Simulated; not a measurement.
# SiB, r2SCAN: a self-consistent calculation at fixed positions

Program: an electronic-structure code (development build), plane waves with its own PAW datasets. The cell is a known structure type with other elements put in, at an estimated volume. It was generated, and needn't be a real material.

## Input

Lengths are in Å, energies in eV and positions fractional. Keys for the starting density, mixing and convergence are left out.

```yaml
crystal:
  lattice:
    - [0.0, 2.186431, 2.186431]
    - [2.186431, 0.0, 2.186431]
    - [2.186431, 2.186431, 0.0]
  atoms:
    - { symbol: Si, position: [0.5, 0.5, 0.5] }
    - { symbol: B, position: [0.0, 0.0, 0.0] }
kpoints:
  mp_grid: { grid: [7, 7, 7], shift: [0.0, 0.0, 0.0] }
magnetization:
  spin_polarized: false
scf:
  occupations: { method: fermi_dirac }
  lower_state_search: "off"
hamiltonian:
  pseudopotentials: { kind: paw }
  xc: r2scan
basis:
  ecutwfc: 500
```

## Result

- Free energy: -794.2792 eV per cell, -397.1396 eV per atom (its zero depends on the PAW datasets)
- Energy extrapolated to zero smearing: -794.2636 eV per cell
- Valence electrons: 7
- k-points at the start of the run: 20
- Spin: not polarised

Electrons near each atom are the smooth valence density's integral over a sphere (radii in Å: Si 1.40, B 1.15). The spheres may overlap, only waves up to 11 Å⁻¹ are summed, and the values aren't ionic charges.

| Atom | Electrons |
|---|---|
| Si 1 | 3.74 |
| B 2 | 3.00 |

Long-wave Fourier components of the smooth valence density, as its integral over the cell times exp(-iG·r), in electrons:

| h k l | d, Å | Re | Im |
|---|---|---|---|
| 0 0 1 | 2.525 | 0.50 | 0.00 |
| 0 1 0 | 2.525 | 0.50 | 0.00 |
| 1 0 0 | 2.525 | 0.50 | 0.00 |
| 1 1 1 | 2.525 | 0.50 | 0.00 |
| 0 1 1 | 2.186 | 0.84 | 0.00 |
| 1 0 1 | 2.186 | 0.84 | 0.00 |
| 1 1 0 | 2.186 | 0.84 | 0.00 |
| 1 2 1 | 1.546 | -0.16 | 0.00 |
| 2 1 1 | 1.546 | -0.16 | 0.00 |
| 0 1 -1 | 1.546 | -0.16 | 0.00 |
| 1 0 -1 | 1.546 | -0.16 | 0.00 |
| 1 1 2 | 1.546 | -0.16 | 0.00 |
| 1 -1 0 | 1.546 | -0.16 | 0.00 |
| 0 1 2 | 1.319 | 0.10 | 0.00 |

This state isn't known to be the ground state.
